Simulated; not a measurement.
# H2Rh2S2KNi2, PBE: a self-consistent calculation at fixed positions

Program: an electronic-structure code (development build), plane waves with its own PAW datasets. The cell is a stack of two films. It was generated, and needn't be a real material.

## Input

Lengths are in Å, energies in eV and positions fractional. Keys for the starting density, mixing and convergence are left out.

```yaml
crystal:
  lattice:
    - [3.355903, 0.012621, -0.01503]
    - [-0.0135, -3.556383, 0.044484]
    - [-0.049794, -0.137777, 11.00785]
  atoms:
    - { symbol: H, position: [0.229401, 0.03944, 0.0473] }
    - { symbol: Rh, position: [0.749503, 0.02327, 0.195373] }
    - { symbol: Rh, position: [0.672111, 0.499762, 0.055986] }
    - { symbol: H, position: [0.354046, 0.464631, 0.207798] }
    - { symbol: S, position: [0.276828, 0.064579, 0.387904] }
    - { symbol: S, position: [0.735988, 0.591261, 0.704075] }
    - { symbol: K, position: [0.160105, 0.046435, 0.874863] }
    - { symbol: Ni, position: [0.219325, 0.560995, 0.516911] }
    - { symbol: Ni, position: [0.674712, 0.023924, 0.531927] }
kpoints:
  mp_grid: { grid: [5, 5, 2], shift: [0.0, 0.5, 0.0] }
magnetization:
  spin_polarized: false
scf:
  occupations: { method: fermi_dirac }
hamiltonian:
  pseudopotentials: { kind: paw }
  xc: pbe
basis:
  ecutwfc: 420
```

## Result

- Free energy: -27854.5345 eV per cell, -3094.9483 eV per atom (its zero depends on the PAW datasets)
- Energy extrapolated to zero smearing: -27854.3620 eV per cell
- Valence electrons: 93
- k-points at the start of the run: 26
- Spin: not polarised

Electrons near each atom are the smooth valence density's integral over a sphere (radii in Å: H 0.66, Rh 1.40, S 1.32, K 1.40, Ni 1.38). The spheres may overlap, only waves up to 11 Å⁻¹ are summed, and the values aren't ionic charges.

| Atom | Electrons |
|---|---|
| H 1 | 0.55 |
| Rh 2 | 16.23 |
| Rh 3 | 16.32 |
| H 4 | 0.52 |
| S 5 | 5.52 |
| S 6 | 5.21 |
| K 7 | 8.04 |
| Ni 8 | 17.79 |
| Ni 9 | 17.94 |

Long-wave Fourier components of the smooth valence density, as its integral over the cell times exp(-iG·r), in electrons:

| h k l | d, Å | Re | Im |
|---|---|---|---|
| 0 0 1 | 11.005 | -12.5 | -9.10 |
| 0 0 2 | 5.503 | 27.7 | -20.3 |
| 0 0 3 | 3.668 | -30.5 | 7.24 |
| 0 1 0 | 3.555 | 6.45 | 0.00 |
| 0 1 1 | 3.408 | -8.22 | -10.3 |
| 0 1 -1 | 3.359 | -1.71 | 0.73 |
| 1 0 0 | 3.356 | -7.47 | 14.7 |
| 1 0 -1 | 3.218 | -9.84 | 8.54 |
| 1 0 1 | 3.202 | 12.0 | 15.2 |
| 0 1 2 | 3.021 | -10.7 | 8.90 |
| 0 1 -2 | 2.953 | -15.2 | -2.81 |
| 1 0 -2 | 2.876 | -27.7 | -12.9 |
| 1 0 2 | 2.854 | 15.0 | 2.11 |
| 0 0 4 | 2.751 | 19.2 | -12.0 |

This state isn't known to be the ground state.
